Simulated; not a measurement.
# Au3Pr3In3, PBE: a self-consistent calculation at fixed positions

Program: an electronic-structure code (development build), plane waves with its own PAW datasets. The cell is strained, with displaced atoms. It was generated, and needn't be a real material.

## Input

Lengths are in Å, energies in eV and positions fractional. Keys for the starting density, mixing and convergence are left out.

```yaml
crystal:
  lattice:
    - [7.540137, 0.010674, -0.010727]
    - [-3.760825, 6.505441, -0.013644]
    - [-0.005844, -0.011957, 4.094313]
  atoms:
    - { symbol: Au, position: [0.324669, 0.630872, 0.010892] }
    - { symbol: Au, position: [0.62579, 0.309166, 0.992188] }
    - { symbol: Au, position: [0.986248, 0.972762, 0.529191] }
    - { symbol: Pr, position: [0.575367, 0.000293, 0.517686] }
    - { symbol: Pr, position: [0.433941, 0.404545, 0.408235] }
    - { symbol: Pr, position: [0.019212, 0.588545, 0.541998] }
    - { symbol: In, position: [0.255934, 0.002678, 0.006247] }
    - { symbol: In, position: [0.785297, 0.733027, 0.015343] }
    - { symbol: In, position: [0.983919, 0.247703, 0.968229] }
kpoints:
  mp_grid: { grid: [3, 3, 5], shift: [0.5, 0.0, 0.5] }
magnetization:
  spin_polarized: false
scf:
  occupations: { method: fermi_dirac }
  lower_state_search: "off"
hamiltonian:
  pseudopotentials: { kind: paw }
  xc: pbe
basis:
  ecutwfc: 420
```

## Result

- Free energy: -77047.4026 eV per cell, -8560.8225 eV per atom (its zero depends on the PAW datasets)
- Energy extrapolated to zero smearing: -77046.7405 eV per cell
- Valence electrons: 135
- k-points at the start of the run: 23
- Spin: not polarised

Electrons near each atom are the smooth valence density's integral over a sphere (radii in Å: Au 1.40, Pr 1.40, In 1.40). The spheres may overlap, only waves up to 11 Å⁻¹ are summed, and the values aren't ionic charges.

| Atom | Electrons |
|---|---|
| Au 1 | 18.01 |
| Au 2 | 18.19 |
| Au 3 | 18.06 |
| Pr 4 | 10.48 |
| Pr 5 | 10.65 |
| Pr 6 | 10.52 |
| In 7 | 11.74 |
| In 8 | 11.71 |
| In 9 | 11.62 |

Long-wave Fourier components of the smooth valence density, as its integral over the cell times exp(-iG·r), in electrons:

| h k l | d, Å | Re | Im |
|---|---|---|---|
| 1 0 0 | 6.533 | 2.07 | -1.47 |
| 1 -1 0 | 6.517 | 5.08 | -6.34 |
| 0 1 0 | 6.511 | 2.16 | -1.14 |
| 0 0 1 | 4.094 | 20.5 | 1.57 |
| 2 -1 0 | 3.770 | 24.7 | 10.5 |
| 1 1 0 | 3.766 | 22.6 | 10.2 |
| 1 -2 0 | 3.757 | 19.4 | -12.6 |
| 1 0 -1 | 3.478 | -10.8 | -11.3 |
| 0 1 -1 | 3.475 | -15.6 | -9.90 |
| 1 -1 1 | 3.468 | -10.2 | -5.14 |
| 1 -1 -1 | 3.466 | -8.37 | 3.66 |
| 1 0 1 | 3.461 | -16.3 | 5.45 |
| 0 1 1 | 3.457 | -14.9 | -0.24 |
| 2 0 0 | 3.267 | 11.3 | 3.53 |

This state isn't known to be the ground state.
